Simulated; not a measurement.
# Zn2RuCuS4, HSE06: a self-consistent calculation at fixed positions

Program: an electronic-structure code (development build), plane waves with its own PAW datasets. The cell is a known structure type with other elements put in, then strained and with its atoms displaced. It was generated, and needn't be a real material.

## Input

Lengths are in Å, energies in eV and positions fractional. Keys for the starting density, mixing and convergence are left out.

```yaml
crystal:
  lattice:
    - [0.04888, 5.341926, 0.137322]
    - [5.50042, 0.04888, -0.152301]
    - [2.924992, 2.559846, -5.407593]
  atoms:
    - { symbol: Zn, position: [0.731896, 0.270289, 0.512094] }
    - { symbol: Zn, position: [0.238371, 0.74103, 0.472052] }
    - { symbol: Ru, position: [0.011383, 0.053478, 0.999652] }
    - { symbol: Cu, position: [0.514802, 0.519272, 0.971005] }
    - { symbol: S, position: [0.597278, 0.618744, 0.246167] }
    - { symbol: S, position: [0.376904, 0.850828, 0.759836] }
    - { symbol: S, position: [0.155705, 0.114617, 0.221318] }
    - { symbol: S, position: [0.884732, 0.379459, 0.737408] }
kpoints:
  mp_grid: { grid: [2, 3, 2], shift: [0, 0, 0] }
magnetization:
  spin_polarized: false
scf:
  occupations: { method: fermi_dirac, width: 0.0363 }
hamiltonian:
  pseudopotentials: { kind: paw }
  xc: hse06
basis:
  ecutwfc: 420
```

## Result

The hybrid ran on the mesh above. Its free energy and density were then corrected to a 4×4×4 mesh, by adding the change that a PBE run showed between the two meshes.

- Free energy: -22753.9770 eV per cell, -2844.2471 eV per atom (its zero depends on the PAW datasets)
- Valence electrons: 83
- k-points at the start of the run: 8
- Spin: not polarised

Electrons near each atom are the smooth valence density's integral over a sphere (radii in Å: Zn 1.40, Ru 1.40, Cu 1.40, S 1.32). The spheres may overlap, only waves up to 11 Å⁻¹ are summed, and the values aren't ionic charges.

| Atom | Electrons |
|---|---|
| Zn 1 | 11.35 |
| Zn 2 | 11.65 |
| Ru 3 | 15.35 |
| Cu 4 | 18.92 |
| S 5 | 5.42 |
| S 6 | 5.47 |
| S 7 | 5.80 |
| S 8 | 5.69 |

Long-wave Fourier components of the smooth valence density, as its integral over the cell times exp(-iG·r), in electrons:

| h k l | d, Å | Re | Im |
|---|---|---|---|
| 0 0 1 | 5.388 | 10.6 | 2.21 |
| 0 1 1 | 5.009 | 0.28 | -5.85 |
| 1 0 0 | 4.883 | -5.52 | -0.72 |
| 0 1 0 | 4.787 | -7.06 | -1.48 |
| 1 0 1 | 4.687 | -7.09 | -2.38 |
| 1 1 1 | 3.867 | 8.32 | -7.95 |
| 1 -1 0 | 3.789 | 8.41 | 1.32 |
| 1 -1 -1 | 3.216 | 43.1 | 13.1 |
| 1 1 2 | 3.145 | 38.5 | 12.1 |
| 1 1 0 | 3.138 | 41.1 | -17.3 |
| 0 1 2 | 3.087 | -11.5 | -7.80 |
| 1 0 -1 | 3.054 | -1.53 | 1.91 |
| 1 -1 1 | 2.995 | 39.8 | -1.78 |
| 0 1 -1 | 2.932 | -4.79 | 1.61 |

This state isn't known to be the ground state.
